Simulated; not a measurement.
# Tl4Zn2Br8, r2SCAN: a self-consistent calculation at fixed positions

Program: an electronic-structure code (development build), plane waves with its own PAW datasets. The cell is a slab in vacuum. It was generated, and needn't be a real material.

## Input

Lengths are in Å, energies in eV and positions fractional. Keys for the starting density, mixing and convergence are left out.

```yaml
crystal:
  lattice:
    - [8.89563, 0.0, 0.0]
    - [0.011659, -7.770265, 0.0]
    - [0.0, 0.0, 14.060055]
  atoms:
    - { symbol: Tl, position: [0.542809, 0.520535, 0.18265] }
    - { symbol: Tl, position: [0.827232, 0.041932, 0.405822] }
    - { symbol: Zn, position: [0.07677, 0.477988, 0.420386] }
    - { symbol: Zn, position: [0.30047, 0.980828, 0.16222] }
    - { symbol: Br, position: [0.305036, 0.248506, 0.061001] }
    - { symbol: Br, position: [0.762564, 0.729527, 0.046599] }
    - { symbol: Br, position: [0.770604, 0.237809, 0.080962] }
    - { symbol: Br, position: [0.302187, 0.742677, 0.049232] }
    - { symbol: Tl, position: [0.055487, 0.498784, 0.16865] }
    - { symbol: Tl, position: [0.319382, 0.028038, 0.420707] }
    - { symbol: Br, position: [0.815999, 0.455103, 0.332215] }
    - { symbol: Br, position: [0.551922, 0.958207, 0.264442] }
    - { symbol: Br, position: [0.298854, 0.457896, 0.344375] }
    - { symbol: Br, position: [0.070421, 0.969455, 0.257312] }
kpoints:
  mp_grid: { grid: [2, 3, 1], shift: [0.5, 0.5, 0.0] }
magnetization:
  spin_polarized: false
scf:
  occupations: { method: gaussian, width: 0.2525 }
  lower_state_search: "off"
hamiltonian:
  pseudopotentials: { kind: paw }
  xc: r2scan
basis:
  ecutwfc: 500
```

## Result

- Free energy: -74836.2585 eV per cell, -5345.4470 eV per atom (its zero depends on the PAW datasets)
- Energy extrapolated to zero smearing: -74836.1548 eV per cell
- Valence electrons: 132
- k-points at the start of the run: 3
- Spin: not polarised

Electrons near each atom are the smooth valence density's integral over a sphere (radii in Å: Tl 1.40, Zn 1.40, Br 1.40). The spheres may overlap, only waves up to 11 Å⁻¹ are summed, and the values aren't ionic charges.

| Atom | Electrons |
|---|---|
| Tl 1 | 11.11 |
| Tl 2 | 11.10 |
| Zn 3 | 11.06 |
| Zn 4 | 11.07 |
| Br 5 | 6.05 |
| Br 6 | 5.92 |
| Br 7 | 5.93 |
| Br 8 | 6.06 |
| Tl 9 | 11.13 |
| Tl 10 | 11.12 |
| Br 11 | 6.03 |
| Br 12 | 6.04 |
| Br 13 | 6.13 |
| Br 14 | 6.08 |

Long-wave Fourier components of the smooth valence density, as its integral over the cell times exp(-iG·r), in electrons:

| h k l | d, Å | Re | Im |
|---|---|---|---|
| 0 0 1 | 14.060 | 3.47 | -85.5 |
| 1 0 0 | 8.896 | 4.19 | -17.2 |
| 0 1 0 | 7.770 | -1.07 | -4.45 |
| 1 0 1 | 7.517 | -23.5 | -1.35 |
| 1 0 -1 | 7.517 | -1.27 | 1.19 |
| 0 0 2 | 7.030 | -1.73 | -2.47 |
| 0 1 1 | 6.801 | -11.1 | 11.6 |
| 0 1 -1 | 6.801 | -5.86 | 5.90 |
| 1 1 0 | 5.856 | -11.7 | -9.68 |
| 1 -1 0 | 5.848 | -13.6 | -0.85 |
| 1 0 2 | 5.516 | 0.26 | 11.8 |
| 1 0 -2 | 5.516 | 9.92 | -12.2 |
| 1 1 1 | 5.406 | -2.33 | -2.77 |
| 1 1 -1 | 5.406 | 14.9 | -12.8 |

This state isn't known to be the ground state.
